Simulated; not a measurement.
# PrHg2, r2SCAN: a self-consistent calculation at fixed positions

Program: an electronic-structure code (development build), plane waves with its own PAW datasets. The cell is a known structure type with other elements put in, then strained and with its atoms displaced. It was generated, and needn't be a real material.

## Input

Lengths are in Å, energies in eV and positions fractional. Keys for the starting density, mixing and convergence are left out.

```yaml
crystal:
  lattice:
    - [4.815403, -0.111424, -0.026331]
    - [-2.504198, 4.32103, 0.001339]
    - [-0.018861, -0.009782, 3.369477]
  atoms:
    - { symbol: Pr, position: [0.013518, 0.017345, 0.989024] }
    - { symbol: Hg, position: [0.328229, 0.658176, 0.467027] }
    - { symbol: Hg, position: [0.645321, 0.328711, 0.469338] }
kpoints:
  mp_grid: { grid: [5, 4, 5], shift: [0.5, 0.5, 0.5] }
magnetization:
  spin_polarized: false
scf:
  occupations: { method: fermi_dirac, width: 0.0151 }
  lower_state_search: standard
hamiltonian:
  pseudopotentials: { kind: paw }
  xc: r2scan
basis:
  ecutwfc: 500
```

## Result

- Free energy: -34604.1378 eV per cell, -11534.7126 eV per atom (its zero depends on the PAW datasets)
- Energy extrapolated to zero smearing: -34604.1302 eV per cell
- Valence electrons: 53
- k-points at the start of the run: 50
- Spin: not polarised

Electrons near each atom are the smooth valence density's integral over a sphere (radii in Å: Pr 1.40, Hg 1.40). The spheres may overlap, only waves up to 11 Å⁻¹ are summed, and the values aren't ionic charges.

| Atom | Electrons |
|---|---|
| Pr 1 | 10.47 |
| Hg 2 | 18.78 |
| Hg 3 | 18.79 |

Long-wave Fourier components of the smooth valence density, as its integral over the cell times exp(-iG·r), in electrons:

| h k l | d, Å | Re | Im |
|---|---|---|---|
| 1 -1 0 | 4.275 | -5.67 | -0.39 |
| 0 1 0 | 4.262 | -7.78 | -1.57 |
| 1 0 0 | 4.110 | -8.72 | -2.09 |
| 0 0 1 | 3.369 | -20.4 | -5.01 |
| 1 -1 -1 | 2.655 | 14.2 | -1.73 |
| 0 1 -1 | 2.651 | 15.6 | -2.57 |
| 1 -1 1 | 2.637 | 14.2 | 2.80 |
| 0 1 1 | 2.635 | 15.6 | 2.55 |
| 1 0 -1 | 2.622 | 16.4 | -2.08 |
| 1 0 1 | 2.590 | 15.6 | 3.19 |
| 1 -2 0 | 2.497 | 24.9 | 0.57 |
| 2 -1 0 | 2.406 | 23.5 | 2.24 |
| 1 1 0 | 2.399 | 23.4 | 1.73 |
| 2 -2 0 | 2.137 | -7.34 | -0.73 |

This state isn't known to be the ground state.
